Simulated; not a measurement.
# Cs2Co2Cl6, a composed functional: a self-consistent calculation at fixed positions

Program: an electronic-structure code (development build), plane waves with its own PAW datasets. The cell is a slab in vacuum. It was generated, and needn't be a real material.

## Input

Lengths are in Å, energies in eV and positions fractional. Keys for the starting density, mixing and convergence are left out.

```yaml
crystal:
  lattice:
    - [5.935394, 0.0, 0.0]
    - [0.252956, 7.098202, 0.0]
    - [0.0, 0.0, 21.04868604]
  atoms:
    - { symbol: Cs, position: [0.749138, 0.242342, 0.40382568] }
    - { symbol: Cs, position: [0.218955, 0.232422, 0.59617432] }
    - { symbol: Co, position: [0.970984, 0.735528, 0.50217443] }
    - { symbol: Co, position: [0.480329, 0.747657, 0.50088502] }
    - { symbol: Cl, position: [0.233705, 0.973805, 0.45586288] }
    - { symbol: Cl, position: [0.729796, 0.973998, 0.54438986] }
    - { symbol: Cl, position: [0.216198, 0.72613, 0.59371374] }
    - { symbol: Cl, position: [0.721852, 0.501743, 0.5479051] }
    - { symbol: Cl, position: [0.234075, 0.508745, 0.45325751] }
    - { symbol: Cl, position: [0.742217, 0.748466, 0.40948536] }
kpoints:
  mp_grid: { grid: [3, 3, 1], shift: [0.0, 0.0, 0.0] }
magnetization:
  spin_polarized: false
scf:
  occupations: { method: fermi_dirac }
  lower_state_search: "off"
hamiltonian:
  pseudopotentials: { kind: paw }
  xc: { exchange: r2scan, correlation: pbesol }
efield:
  axis: 3
  dipole_correction: true
basis:
  ecutwfc: 500
```

## Result

- Free energy: -28195.7006 eV per cell, -2819.5701 eV per atom (its zero depends on the PAW datasets)
- Energy extrapolated to zero smearing: -28195.5373 eV per cell
- Valence electrons: 94
- k-points at the start of the run: 5
- Spin: not polarised

Electrons near each atom are the smooth valence density's integral over a sphere (radii in Å: Cs 1.40, Co 1.39, Cl 1.28). The spheres may overlap, only waves up to 11 Å⁻¹ are summed, and the values aren't ionic charges.

| Atom | Electrons |
|---|---|
| Cs 1 | 6.69 |
| Cs 2 | 6.69 |
| Co 3 | 16.33 |
| Co 4 | 16.29 |
| Cl 5 | 6.27 |
| Cl 6 | 6.28 |
| Cl 7 | 6.25 |
| Cl 8 | 6.26 |
| Cl 9 | 6.26 |
| Cl 10 | 6.26 |

Long-wave Fourier components of the smooth valence density, as its integral over the cell times exp(-iG·r), in electrons:

| h k l | d, Å | Re | Im |
|---|---|---|---|
| 0 0 1 | 21.049 | -86.3 | 0.50 |
| 0 0 2 | 10.524 | 66.5 | -0.84 |
| 0 1 0 | 7.098 | -1.75 | 32.7 |
| 0 0 3 | 7.016 | -42.5 | 0.94 |
| 0 1 1 | 6.726 | 1.38 | -33.1 |
| 0 1 -1 | 6.726 | 2.00 | -32.5 |
| 1 0 0 | 5.932 | 1.45 | 1.03 |
| 0 1 2 | 5.885 | -0.99 | 33.2 |
| 0 1 -2 | 5.885 | -2.02 | 32.2 |
| 1 0 1 | 5.709 | 5.69 | -0.21 |
| 1 0 -1 | 5.709 | -7.83 | -1.87 |
| 0 0 4 | 5.262 | 22.5 | -0.91 |
| 1 0 2 | 5.167 | -8.77 | -0.10 |
| 1 0 -2 | 5.167 | 9.02 | 2.17 |

This state isn't known to be the ground state.
